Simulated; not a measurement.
# Bi4Sm2Au2, PBE: a self-consistent calculation at fixed positions

Program: an electronic-structure code (development build), plane waves with its own PAW datasets. The cell is a known structure type with other elements put in, then strained and with its atoms displaced. It was generated, and needn't be a real material.

## Input

Lengths are in Å, energies in eV and positions fractional. Keys for the starting density, mixing and convergence are left out.

```yaml
crystal:
  lattice:
    - [4.718176, -0.040023, -0.01022]
    - [-0.040023, 4.722537, 0.013666]
    - [-0.021815, 0.029168, 10.10044]
  atoms:
    - { symbol: Bi, position: [0.27618, 0.278822, 0.815197] }
    - { symbol: Bi, position: [0.754143, 0.775447, 0.174439] }
    - { symbol: Sm, position: [0.746133, 0.741483, 0.75898] }
    - { symbol: Sm, position: [0.241863, 0.253422, 0.232919] }
    - { symbol: Bi, position: [0.763653, 0.229534, 0.502696] }
    - { symbol: Bi, position: [0.27247, 0.769775, 0.502938] }
    - { symbol: Au, position: [0.725735, 0.235142, 0.980508] }
    - { symbol: Au, position: [0.258719, 0.772667, 8.4e-05] }
kpoints:
  mp_grid: { grid: [4, 4, 2], shift: [0.0, 0.0, 0.0] }
magnetization:
  spin_polarized: false
scf:
  occupations: { method: fermi_dirac }
  lower_state_search: "off"
hamiltonian:
  pseudopotentials: { kind: paw }
  xc: pbe
basis:
  ecutwfc: 420
```

## Result

- Free energy: -92369.2214 eV per cell, -11546.1527 eV per atom (its zero depends on the PAW datasets)
- Energy extrapolated to zero smearing: -92368.3950 eV per cell
- Valence electrons: 130
- k-points at the start of the run: 20
- Spin: not polarised

Electrons near each atom are the smooth valence density's integral over a sphere (radii in Å: Bi 1.40, Sm 1.40, Au 1.40). The spheres may overlap, only waves up to 11 Å⁻¹ are summed, and the values aren't ionic charges.

| Atom | Electrons |
|---|---|
| Bi 1 | 12.91 |
| Bi 2 | 12.88 |
| Sm 3 | 13.67 |
| Sm 4 | 13.64 |
| Bi 5 | 12.83 |
| Bi 6 | 12.82 |
| Au 7 | 17.85 |
| Au 8 | 17.82 |

Long-wave Fourier components of the smooth valence density, as the integral over the cell of the density times exp(-iG·r), in electrons:

| h k l | d, Å | Re | Im |
|---|---|---|---|
| 0 0 1 | 10.100 | 22.5 | 3.16 |
| 0 0 2 | 5.050 | 15.4 | 0.80 |
| 0 1 0 | 4.722 | 5.34 | -0.02 |
| 1 0 0 | 4.718 | -5.05 | 0.10 |
| 0 1 1 | 4.287 | -1.11 | -3.36 |
| 1 0 -1 | 4.281 | 2.30 | 2.79 |
| 0 1 -1 | 4.268 | 2.56 | 3.51 |
| 1 0 1 | 4.267 | -8.24 | -3.23 |
| 0 1 2 | 3.459 | 20.1 | -1.13 |
| 1 0 -2 | 3.455 | -9.99 | 2.03 |
| 1 0 2 | 3.440 | 4.95 | -1.67 |
| 0 1 -2 | 3.439 | -7.45 | 3.21 |
| 0 0 3 | 3.367 | -14.5 | 3.50 |
| 1 -1 0 | 3.366 | -6.47 | 1.89 |

This state isn't known to be the ground state. Spin polarisation was switched off, and a magnetic state may lie much lower.
